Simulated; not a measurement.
# B2N4Li6, a composed functional: a self-consistent calculation at fixed positions

Program: an electronic-structure code (development build), plane waves with its own PAW datasets. The cell is strained, with displaced atoms. It was generated, and needn't be a real material.

## Input

Lengths are in Å, energies in eV and positions fractional. Keys for the starting density, mixing and convergence are left out.

```yaml
crystal:
  lattice:
    - [4.643509, -0.000699, 0.006187]
    - [-0.000699, 4.659042, -0.00632]
    - [0.007007, -0.007158, 5.289536]
  atoms:
    - { symbol: B, position: [0.010295, 0.013016, 0.01022] }
    - { symbol: B, position: [0.513004, 0.500293, 0.517155] }
    - { symbol: "N", position: [0.311119, 0.295948, 0.490131] }
    - { symbol: "N", position: [0.19827, 0.794182, 0.010912] }
    - { symbol: "N", position: [0.692321, 0.706627, 0.499186] }
    - { symbol: "N", position: [0.79847, 0.214589, 0.004331] }
    - { symbol: Li, position: [0.002712, 0.495469, 0.251847] }
    - { symbol: Li, position: [0.990351, 0.50258, 0.760685] }
    - { symbol: Li, position: [0.477266, 0.982937, 0.254339] }
    - { symbol: Li, position: [0.483952, 0.992326, 0.760256] }
    - { symbol: Li, position: [0.005654, 0.982927, 0.503879] }
    - { symbol: Li, position: [0.490432, 0.505601, 0.006662] }
kpoints:
  mp_grid: { grid: [4, 4, 4], shift: [0.0, 0.5, 0.5] }
magnetization:
  spin_polarized: false
scf:
  occupations: { method: gaussian, width: 0.1407 }
  lower_state_search: "off"
hamiltonian:
  pseudopotentials: { kind: paw }
  xc: { exchange: r2scan, correlation: pbe }
basis:
  ecutwfc: 500
```

## Result

- Free energy: -3094.8912 eV per cell, -257.9076 eV per atom (its zero depends on the PAW datasets)
- Energy extrapolated to zero smearing: -3094.8912 eV per cell
- Valence electrons: 44
- k-points at the start of the run: 32
- Spin: not polarised

Electrons near each atom are the smooth valence density's integral over a sphere (radii in Å: B 1.15, N 1.02, Li 1.40). The spheres may overlap, only waves up to 11 Å⁻¹ are summed, and the values aren't ionic charges.

| Atom | Electrons |
|---|---|
| B 1 | 4.35 |
| B 2 | 4.67 |
| N 3 | 5.15 |
| N 4 | 5.19 |
| N 5 | 5.26 |
| N 6 | 5.13 |
| Li 7 | 3.30 |
| Li 8 | 3.21 |
| Li 9 | 3.37 |
| Li 10 | 3.21 |
| Li 11 | 3.12 |
| Li 12 | 3.26 |

Long-wave Fourier components of the smooth valence density, as its integral over the cell times exp(-iG·r), in electrons:

| h k l | d, Å | Re | Im |
|---|---|---|---|
| 0 0 1 | 5.290 | 0.20 | -0.73 |
| 0 1 0 | 4.659 | -0.31 | 0.43 |
| 1 0 0 | 4.644 | -0.48 | -0.56 |
| 0 1 -1 | 3.501 | 3.26 | -0.22 |
| 1 0 1 | 3.494 | 3.86 | -0.44 |
| 0 1 1 | 3.491 | 3.16 | -0.47 |
| 1 0 -1 | 3.485 | 5.12 | -0.14 |
| 1 -1 0 | 3.289 | -0.13 | -0.68 |
| 1 1 0 | 3.288 | 0.32 | -1.05 |
| 1 -1 1 | 2.798 | -12.5 | 0.40 |
| 1 1 -1 | 2.793 | 12.0 | -0.20 |
| 1 1 1 | 2.793 | 12.0 | -0.55 |
| 1 -1 -1 | 2.789 | -12.8 | 0.21 |
| 0 0 2 | 2.645 | 11.0 | -0.15 |

This state isn't known to be the ground state.
